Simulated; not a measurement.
# MgAg2Se2, r2SCAN with spin-orbit coupling: a self-consistent calculation at fixed positions

Program: an electronic-structure code (development build), plane waves with its own PAW datasets. The cell is a known structure type with other elements put in, at an estimated volume. It was generated, and needn't be a real material.

## Input

Lengths are in Å, energies in eV and positions fractional. Keys for the starting density, mixing and convergence are left out.

```yaml
crystal:
  lattice:
    - [4.184985, 0.0, 0.0]
    - [-2.092493, 3.624306, 0.0]
    - [0.0, 0.0, 6.864291]
  atoms:
    - { symbol: Mg, position: [0.0, 0.0, 0.0] }
    - { symbol: Ag, position: [0.3333, 0.6667, 0.6225] }
    - { symbol: Ag, position: [0.6667, 0.3333, 0.3775] }
    - { symbol: Se, position: [0.3333, 0.6667, 0.2529] }
    - { symbol: Se, position: [0.6667, 0.3333, 0.7471] }
kpoints:
  mp_grid: { grid: [5, 5, 3], shift: [0.0, 0.0, 0.0] }
magnetization:
  noncollinear: true
  spin_orbit: true
scf:
  occupations: { method: fermi_dirac }
hamiltonian:
  pseudopotentials: { kind: paw_fr }
  xc: r2scan
basis:
  ecutwfc: 500
```

## Result

- Free energy: -28070.5221 eV per cell, -5614.1044 eV per atom (its zero depends on the PAW datasets)
- Energy extrapolated to zero smearing: -28070.5182 eV per cell
- Valence electrons: 80
- k-points at the start of the run: 24
- Spin: spinor wavefunctions, with every site's spin moment under 0.01 μB

Electrons near each atom are the smooth valence density's integral over a sphere (radii in Å: Mg 1.40, Ag 1.40, Se 1.40). The spheres may overlap, only waves up to 11 Å⁻¹ are summed, and the values aren't ionic charges.

| Atom | Electrons |
|---|---|
| Mg 1 | 8.55 |
| Ag 2 | 18.29 |
| Ag 3 | 18.29 |
| Se 4 | 15.28 |
| Se 5 | 15.28 |

Long-wave Fourier components of the smooth valence density, as its integral over the cell times exp(-iG·r), in electrons:

| h k l | d, Å | Re | Im |
|---|---|---|---|
| 0 0 1 | 6.864 | -16.5 | 0.00 |
| 1 0 0 | 3.624 | -18.9 | 0.00 |
| 0 1 0 | 3.624 | -18.9 | 0.00 |
| 1 -1 0 | 3.624 | -18.9 | 0.00 |
| 0 0 2 | 3.432 | -15.4 | 0.00 |
| 1 0 1 | 3.205 | 13.1 | 0.00 |
| 1 0 -1 | 3.205 | 20.6 | 0.00 |
| 0 1 1 | 3.205 | 20.6 | 0.00 |
| 0 1 -1 | 3.205 | 13.1 | 0.00 |
| 1 -1 1 | 3.205 | 20.6 | 0.00 |
| 1 -1 -1 | 3.205 | 13.1 | 0.00 |
| 1 0 2 | 2.492 | -2.63 | 0.00 |
| 1 0 -2 | 2.492 | 33.8 | 0.00 |
| 0 1 2 | 2.492 | 33.8 | 0.00 |

This state isn't known to be the ground state.
